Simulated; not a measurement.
# La2In2Pd4, a composed functional: a self-consistent calculation at fixed positions

Program: an electronic-structure code (development build), plane waves with its own PAW datasets. The cell is strained, with displaced atoms. It was generated, and needn't be a real material.

## Input

Lengths are in Å, energies in eV and positions fractional. Keys for the starting density, mixing and convergence are left out.

```yaml
crystal:
  lattice:
    - [2.419861, 4.157223, -0.045962]
    - [-2.116574, 3.98212, -0.002988]
    - [-0.086549, -0.056918, 9.744626]
  atoms:
    - { symbol: La, position: [0.332214, 0.340545, 0.256431] }
    - { symbol: La, position: [0.628863, 0.654084, 0.733204] }
    - { symbol: In, position: [0.027797, 0.981174, 0.992488] }
    - { symbol: In, position: [0.012002, 0.991546, 0.496625] }
    - { symbol: Pd, position: [0.360019, 0.317053, 0.582513] }
    - { symbol: Pd, position: [0.702921, 0.669686, 0.072261] }
    - { symbol: Pd, position: [0.292157, 0.349769, 0.911629] }
    - { symbol: Pd, position: [0.651738, 0.680045, 0.406907] }
kpoints:
  mp_grid: { grid: [3, 3, 1], shift: [0, 0, 0] }
magnetization:
  spin_polarized: false
scf:
  occupations: { method: fermi_dirac }
hamiltonian:
  pseudopotentials: { kind: paw }
  xc: { preset: r2scan0, exx: 0.263 }
basis:
  ecutwfc: 500
```

## Result

The hybrid ran on the mesh above. Its free energy and density were then corrected to a 5×5×2 mesh, by adding the change that an r2SCAN run showed between the two meshes.

- Free energy: -51697.6098 eV per cell, -6462.2012 eV per atom (its zero depends on the PAW datasets)
- Valence electrons: 120
- k-points at the start of the run: 5
- Spin: not polarised

Electrons near each atom are the smooth valence density's integral over a sphere (radii in Å: La 1.40, In 1.40, Pd 1.40). The spheres may overlap, only waves up to 11 Å⁻¹ are summed, and the values aren't ionic charges.

| Atom | Electrons |
|---|---|
| La 1 | 8.11 |
| La 2 | 8.14 |
| In 3 | 11.57 |
| In 4 | 11.58 |
| Pd 5 | 17.44 |
| Pd 6 | 17.37 |
| Pd 7 | 17.41 |
| Pd 8 | 17.42 |

Long-wave Fourier components of the smooth valence density, as the integral over the cell of the density times exp(-iG·r), in electrons:

| h k l | d, Å | Re | Im |
|---|---|---|---|
| 0 0 1 | 9.743 | -0.66 | 0.82 |
| 0 0 2 | 4.872 | 36.4 | 3.04 |
| 1 0 0 | 4.087 | -13.6 | -2.70 |
| 1 1 0 | 4.061 | -17.3 | -0.08 |
| 0 1 0 | 3.832 | -14.4 | 2.26 |
| 1 0 -1 | 3.798 | -7.44 | 0.19 |
| 1 1 -1 | 3.763 | 7.51 | -2.45 |
| 1 0 1 | 3.741 | 23.3 | -1.59 |
| 1 1 1 | 3.734 | -17.2 | 1.57 |
| 0 1 1 | 3.579 | 12.2 | 1.31 |
| 0 1 -1 | 3.554 | -17.4 | 2.87 |
| 0 0 3 | 3.248 | 5.40 | 1.22 |
| 1 0 -2 | 3.165 | 6.72 | -1.91 |
| 1 1 -2 | 3.136 | 2.26 | -0.10 |

This state isn't known to be the ground state.
